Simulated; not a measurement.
# C4B4Tb2, a composed functional: a self-consistent calculation at fixed positions

Program: an electronic-structure code (development build), plane waves with its own PAW datasets. The cell is disordered. It was generated, and needn't be a real material.

## Input

Lengths are in Å, energies in eV and positions fractional. Keys for the starting density, mixing and convergence are left out.

```yaml
crystal:
  lattice:
    - [5.495737, -1.265264, -0.01586]
    - [-0.383039, 4.312368, 0.03982]
    - [-0.378623, 0.749504, 4.490284]
  atoms:
    - { symbol: C, position: [0.597426, 0.515318, 0.757178] }
    - { symbol: C, position: [0.390444, 0.764854, 0.758347] }
    - { symbol: C, position: [0.58629, 0.472351, 0.13859] }
    - { symbol: C, position: [0.414206, 0.737657, 0.142438] }
    - { symbol: B, position: [0.946374, 0.586834, 0.659458] }
    - { symbol: B, position: [0.205622, 0.661975, 0.426258] }
    - { symbol: B, position: [0.381002, 0.227444, 0.54818] }
    - { symbol: B, position: [0.58191, 0.107382, 0.925719] }
    - { symbol: Tb, position: [0.749093, 0.057227, 0.459205] }
    - { symbol: Tb, position: [0.151333, 0.105237, 0.010924] }
kpoints:
  mp_grid: { grid: [4, 5, 4], shift: [0.5, 0.0, 0.5] }
magnetization:
  spin_polarized: false
scf:
  occupations: { method: fermi_dirac, width: 0.0421 }
  lower_state_search: standard
hamiltonian:
  pseudopotentials: { kind: paw }
  xc: { exchange: r2scan, correlation: pbesol }
basis:
  ecutwfc: 500
```

## Result

- Free energy: -21553.0827 eV per cell, -2155.3083 eV per atom (its zero depends on the PAW datasets)
- Energy extrapolated to zero smearing: -21553.0688 eV per cell
- Valence electrons: 66
- k-points at the start of the run: 40
- Spin: not polarised

Electrons near each atom are the smooth valence density's integral over a sphere (radii in Å: C 1.06, B 1.15, Tb 1.40). The spheres may overlap, only waves up to 11 Å⁻¹ are summed, and the values aren't ionic charges.

| Atom | Electrons |
|---|---|
| C 1 | 3.96 |
| C 2 | 3.95 |
| C 3 | 3.80 |
| C 4 | 4.02 |
| B 5 | 2.70 |
| B 6 | 2.94 |
| B 7 | 2.85 |
| B 8 | 3.26 |
| Tb 9 | 17.19 |
| Tb 10 | 17.05 |

Long-wave Fourier components of the smooth valence density, as its integral over the cell times exp(-iG·r), in electrons:

| h k l | d, Å | Re | Im |
|---|---|---|---|
| 1 0 0 | 5.349 | -2.78 | 0.96 |
| 0 0 1 | 4.483 | 1.45 | -1.00 |
| 0 1 0 | 4.069 | 17.7 | -8.50 |
| 1 -1 0 | 3.828 | 5.77 | 7.24 |
| 1 0 -1 | 3.559 | 1.57 | -19.3 |
| 1 0 1 | 3.325 | 4.52 | -20.2 |
| 0 1 1 | 3.269 | -2.94 | -6.85 |
| 1 -1 -1 | 3.233 | 12.0 | -12.5 |
| 1 1 0 | 2.858 | 7.46 | -3.33 |
| 0 1 -1 | 2.809 | 0.76 | 0.86 |
| 2 0 0 | 2.675 | -10.7 | -9.91 |
| 1 -1 1 | 2.670 | 16.9 | -11.5 |
| 2 -1 0 | 2.618 | -4.67 | -11.4 |
| 1 1 1 | 2.489 | 0.73 | -22.7 |

This state isn't known to be the ground state.
